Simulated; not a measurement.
# PbCoTeO6, PBE: a self-consistent calculation at fixed positions

Program: an electronic-structure code (development build), plane waves with its own PAW datasets. The cell is a crystal's, with a point defect. It was generated, and needn't be a real material.

## Input

Lengths are in Å, energies in eV and positions fractional. Keys for the starting density, mixing and convergence are left out.

```yaml
crystal:
  lattice:
    - [-2.827903, 2.862083, 4.029666]
    - [2.868793, -2.831506, 4.03696]
    - [2.825832, 2.829435, -4.008038]
  atoms:
    - { symbol: Pb, position: [0.755134, 0.242355, 0.520106] }
    - { symbol: Co, position: [0.024291, 0.024756, 0.003236] }
    - { symbol: Te, position: [0.492838, 0.494643, 0.005188] }
    - { symbol: O, position: [0.261508, 0.273063, 0.534526] }
    - { symbol: O, position: [0.261057, 0.693277, 0.946959] }
    - { symbol: O, position: [0.77474, 0.762729, 0.475815] }
    - { symbol: O, position: [0.776048, 0.232132, 0.93886] }
    - { symbol: O, position: [0.244909, 0.270087, 0.999321] }
    - { symbol: O, position: [0.727423, 0.794908, 0.039957] }
kpoints:
  mp_grid: { grid: [4, 4, 5], shift: [0.0, 0.0, 0.0] }
magnetization:
  spin_polarized: false
scf:
  occupations: { method: fermi_dirac }
  lower_state_search: "off"
hamiltonian:
  pseudopotentials: { kind: paw }
  xc: pbe
basis:
  ecutwfc: 420
```

## Result

- Free energy: -27405.9554 eV per cell, -3045.1062 eV per atom (its zero depends on the PAW datasets)
- Energy extrapolated to zero smearing: -27405.7910 eV per cell
- Valence electrons: 83
- k-points at the start of the run: 42
- Spin: not polarised

Electrons near each atom are the smooth valence density's integral over a sphere (radii in Å: Pb 1.40, Co 1.39, Te 1.40, O 0.95). The spheres may overlap, only waves up to 11 Å⁻¹ are summed, and the values aren't ionic charges.

| Atom | Electrons |
|---|---|
| Pb 1 | 11.78 |
| Co 2 | 16.62 |
| Te 3 | 15.40 |
| O 4 | 5.64 |
| O 5 | 5.76 |
| O 6 | 5.62 |
| O 7 | 5.56 |
| O 8 | 5.72 |
| O 9 | 5.51 |

Long-wave Fourier components of the smooth valence density, as its integral over the cell times exp(-iG·r), in electrons:

| h k l | d, Å | Re | Im |
|---|---|---|---|
| 0 1 0 | 4.674 | 1.96 | -13.2 |
| 1 0 0 | 4.667 | 3.00 | 7.23 |
| 0 1 -1 | 4.634 | -3.09 | 7.65 |
| 1 0 -1 | 4.630 | -0.29 | -13.5 |
| 1 1 -1 | 4.033 | 24.5 | -8.44 |
| 1 -1 0 | 4.027 | 25.9 | 7.37 |
| 0 0 1 | 4.024 | 25.2 | 3.22 |
| 1 1 0 | 2.867 | 18.8 | 1.12 |
| 0 2 -1 | 2.852 | 19.0 | -1.23 |
| 1 -1 -1 | 2.847 | 20.6 | 9.75 |
| 2 0 -1 | 2.847 | 20.3 | -1.10 |
| 1 -1 1 | 2.846 | 19.0 | -0.12 |
| 1 1 -2 | 2.831 | 17.7 | -4.62 |
| 1 2 -1 | 2.441 | 0.37 | -0.30 |

This state isn't known to be the ground state.
